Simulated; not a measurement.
# CsBiF6, r2SCAN: a self-consistent calculation at fixed positions

Program: an electronic-structure code (development build), plane waves with its own PAW datasets. The cell is a known structure type with other elements put in, then strained and with its atoms displaced. It was generated, and needn't be a real material.

## Input

Lengths are in Å, energies in eV and positions fractional. Keys for the starting density, mixing and convergence are left out.

```yaml
crystal:
  lattice:
    - [4.002979, 2.30867, 2.719732]
    - [-4.042946, 2.313174, 2.773361]
    - [-0.016084, -4.615281, 2.741108]
  atoms:
    - { symbol: Cs, position: [0.503447, 0.461523, 0.51967] }
    - { symbol: Bi, position: [0.958555, 0.99122, 0.970309] }
    - { symbol: F, position: [0.225504, 0.315066, 0.928873] }
    - { symbol: F, position: [0.931751, 0.173956, 0.25208] }
    - { symbol: F, position: [0.273349, 0.843318, 0.179635] }
    - { symbol: F, position: [0.798998, 0.741781, 0.130513] }
    - { symbol: F, position: [0.083184, 0.800688, 0.725479] }
    - { symbol: F, position: [0.693281, 0.097502, 0.80589] }
kpoints:
  mp_grid: { grid: [4, 4, 4], shift: [0.5, 0.5, 0.0] }
magnetization:
  spin_polarized: false
scf:
  occupations: { method: gaussian, width: 0.0293 }
  lower_state_search: "off"
hamiltonian:
  pseudopotentials: { kind: paw }
  xc: r2scan
basis:
  ecutwfc: 500
```

## Result

- Free energy: -22953.7467 eV per cell, -2869.2183 eV per atom (its zero depends on the PAW datasets)
- Energy extrapolated to zero smearing: -22953.7467 eV per cell
- Valence electrons: 66
- k-points at the start of the run: 32
- Spin: not polarised

Electrons near each atom are the smooth valence density's integral over a sphere (radii in Å: Cs 1.40, Bi 1.40, F 0.96). The spheres may overlap, only waves up to 11 Å⁻¹ are summed, and the values aren't ionic charges.

| Atom | Electrons |
|---|---|
| Cs 1 | 6.68 |
| Bi 2 | 14.49 |
| F 3 | 6.68 |
| F 4 | 6.91 |
| F 5 | 6.68 |
| F 6 | 6.82 |
| F 7 | 6.81 |
| F 8 | 6.88 |

Long-wave Fourier components of the smooth valence density, as the integral over the cell of the density times exp(-iG·r), in electrons:

| h k l | d, Å | Re | Im |
|---|---|---|---|
| 0 1 0 | 5.348 | 16.6 | 1.87 |
| 0 0 1 | 5.296 | 19.7 | 0.87 |
| 1 0 0 | 5.284 | 16.3 | 1.69 |
| 1 -1 0 | 4.023 | 13.5 | 2.82 |
| 0 1 -1 | 4.007 | 10.6 | -0.17 |
| 1 0 -1 | 4.003 | 12.9 | 1.90 |
| 0 1 1 | 3.559 | 16.7 | 1.73 |
| 1 1 0 | 3.541 | 15.9 | 8.63 |
| 1 0 1 | 3.524 | 13.6 | -0.82 |
| 1 -1 -1 | 3.216 | 6.01 | 5.79 |
| 1 1 -1 | 3.194 | 13.2 | 3.04 |
| 1 -1 1 | 3.191 | 11.9 | 3.76 |
| 1 1 1 | 2.744 | -17.0 | 3.97 |
| 0 2 0 | 2.674 | -7.10 | 3.84 |

This state isn't known to be the ground state.
